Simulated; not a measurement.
# Ag4Yb4, PBE +U: a self-consistent calculation at fixed positions

Program: an electronic-structure code (development build), plane waves with its own PAW datasets. The cell matches entry 1509566 of the Crystallography Open Database, at 1.049 times its volume per atom.

## Input

Lengths are in Å, energies in eV and positions fractional. Keys for the starting density, mixing and convergence are left out.

```yaml
crystal:
  lattice:
    - [7.71176717, 0.0, 0.0]
    - [0.0, 4.7449213, 0.0]
    - [0.0, 0.0, 6.12775597]
  atoms:
    - { symbol: Ag, position: [0.041, 0.25, 0.603] }
    - { symbol: Ag, position: [0.459, 0.75, 0.103] }
    - { symbol: Ag, position: [0.541, 0.25, 0.897] }
    - { symbol: Ag, position: [0.959, 0.75, 0.397] }
    - { symbol: Yb, position: [0.167, 0.25, 0.147] }
    - { symbol: Yb, position: [0.333, 0.75, 0.647] }
    - { symbol: Yb, position: [0.667, 0.25, 0.353] }
    - { symbol: Yb, position: [0.833, 0.75, 0.853] }
kpoints:
  mp_grid: { grid: [3, 4, 3], shift: [0.0, 0.0, 0.0] }
magnetization:
  spin_polarized: true
scf:
  occupations: { method: fermi_dirac }
hamiltonian:
  pseudopotentials: { kind: paw }
  xc: pbe
  hubbard:
    projectors: all-electron-ortho-atomic
    sites: [{ species: Yb, l: f, u_eff: 4.22 }]
basis:
  ecutwfc: 420
```

## Result

- Free energy: -85543.5455 eV per cell, -10692.9432 eV per atom (its zero depends on the PAW datasets)
- Energy extrapolated to zero smearing: -85543.4936 eV per cell
- Valence electrons: 172
- k-points at the start of the run: 12
- Spin: collinear, with every site's spin moment under 0.01 μB

Electrons near each atom are the smooth valence density's integral over a sphere (radii in Å: Ag 1.40, Yb 1.40). The spheres may overlap, only waves up to 11 Å⁻¹ are summed, and the values aren't ionic charges.

| Atom | Electrons |
|---|---|
| Ag 1 | 18.11 |
| Ag 2 | 18.11 |
| Ag 3 | 18.11 |
| Ag 4 | 18.11 |
| Yb 5 | 22.03 |
| Yb 6 | 22.03 |
| Yb 7 | 22.03 |
| Yb 8 | 22.03 |

Long-wave Fourier components of the smooth valence density, as its integral over the cell times exp(-iG·r), in electrons:

| h k l | d, Å | Re | Im |
|---|---|---|---|
| 1 0 1 | 4.798 | -25.3 | 0.00 |
| 1 0 -1 | 4.798 | -25.3 | 0.00 |
| 2 0 0 | 3.856 | 13.5 | 0.00 |
| 0 1 1 | 3.752 | -23.9 | 0.00 |
| 0 1 -1 | 3.752 | 23.9 | 0.00 |
| 1 1 1 | 3.374 | -25.7 | 0.00 |
| 1 1 -1 | 3.374 | -25.7 | 0.00 |
| 1 -1 1 | 3.374 | 25.7 | 0.00 |
| 1 -1 -1 | 3.374 | 25.7 | 0.00 |
| 2 0 1 | 3.264 | -31.8 | 0.00 |
| 2 0 -1 | 3.264 | 31.8 | 0.00 |
| 0 0 2 | 3.064 | -4.41 | 0.00 |
| 2 1 0 | 2.992 | -81.8 | 0.00 |
| 2 -1 0 | 2.992 | 81.8 | 0.00 |

This state isn't known to be the ground state.
